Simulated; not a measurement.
# Se6V3Ni6, r2SCAN: a self-consistent calculation at fixed positions

Program: an electronic-structure code (development build), plane waves with its own PAW datasets. The cell is a slab in vacuum. It was generated, and needn't be a real material.

## Input

Lengths are in Å, energies in eV and positions fractional. Keys for the starting density, mixing and convergence are left out.

```yaml
crystal:
  lattice:
    - [6.51491, 0.0, 0.0]
    - [0.796096, 3.404946, 0.0]
    - [0.0, 0.0, 20.120612]
  atoms:
    - { symbol: Se, position: [0.327411, 0.316209, 0.043401] }
    - { symbol: Se, position: [0.478359, 0.259804, 0.213569] }
    - { symbol: Se, position: [0.639427, 0.135675, 0.386455] }
    - { symbol: Se, position: [0.793316, 0.618644, 0.093433] }
    - { symbol: Se, position: [0.9731, 0.534353, 0.263222] }
    - { symbol: Se, position: [0.129558, 0.404148, 0.433428] }
    - { symbol: V, position: [0.155827, 0.928483, 0.152412] }
    - { symbol: V, position: [0.313951, 0.832802, 0.328865] }
    - { symbol: V, position: [0.460639, 0.769806, 0.498555] }
    - { symbol: Ni, position: [0.5081, 0.754851, 0.026853] }
    - { symbol: Ni, position: [0.669052, 0.681596, 0.192829] }
    - { symbol: Ni, position: [0.84785, 0.561542, 0.367181] }
    - { symbol: Ni, position: [0.605711, 0.193532, 0.10414] }
    - { symbol: Ni, position: [0.761667, 0.10177, 0.282639] }
    - { symbol: Ni, position: [0.921506, 0.011795, 0.457847] }
kpoints:
  mp_grid: { grid: [3, 5, 1], shift: [0.0, 0.5, 0.0] }
magnetization:
  spin_polarized: false
scf:
  occupations: { method: cold, width: 0.0147 }
  lower_state_search: "off"
hamiltonian:
  pseudopotentials: { kind: paw }
  xc: r2scan
basis:
  ecutwfc: 500
```

## Result

- Free energy: -76682.6226 eV per cell, -5112.1748 eV per atom (its zero depends on the PAW datasets)
- Energy extrapolated to zero smearing: -76682.6225 eV per cell
- Valence electrons: 243
- k-points at the start of the run: 8
- Spin: not polarised

Electrons near each atom are the smooth valence density's integral over a sphere (radii in Å: Se 1.40, V 1.40, Ni 1.38). The spheres may overlap, only waves up to 11 Å⁻¹ are summed, and the values aren't ionic charges.

| Atom | Electrons |
|---|---|
| Se 1 | 15.65 |
| Se 2 | 15.61 |
| Se 3 | 15.55 |
| Se 4 | 15.78 |
| Se 5 | 15.50 |
| Se 6 | 15.38 |
| V 7 | 11.54 |
| V 8 | 11.56 |
| V 9 | 11.47 |
| Ni 10 | 18.31 |
| Ni 11 | 18.59 |
| Ni 12 | 18.48 |
| Ni 13 | 18.78 |
| Ni 14 | 18.45 |
| Ni 15 | 17.90 |

Long-wave Fourier components of the smooth valence density, as its integral over the cell times exp(-iG·r), in electrons:

| h k l | d, Å | Re | Im |
|---|---|---|---|
| 0 0 1 | 20.121 | -2.07 | -149 |
| 0 0 2 | 10.060 | 9.29 | -1.77 |
| 0 0 3 | 6.707 | -1.41 | -52.4 |
| 1 0 0 | 6.344 | -23.8 | 43.5 |
| 1 0 1 | 6.050 | -4.29 | 2.58 |
| 1 0 -1 | 6.050 | -82.6 | -10.4 |
| 1 0 2 | 5.366 | -15.4 | 14.9 |
| 1 0 -2 | 5.366 | -10.2 | -59.4 |
| 0 0 4 | 5.030 | 5.57 | -3.62 |
| 1 0 3 | 4.609 | -0.25 | 1.75 |
| 1 0 -3 | 4.609 | -8.36 | -1.56 |
| 0 0 5 | 4.024 | 0.27 | -36.3 |
| 1 0 4 | 3.942 | -6.38 | 1.31 |
| 1 0 -4 | 3.942 | -13.5 | -36.6 |

This state isn't known to be the ground state.
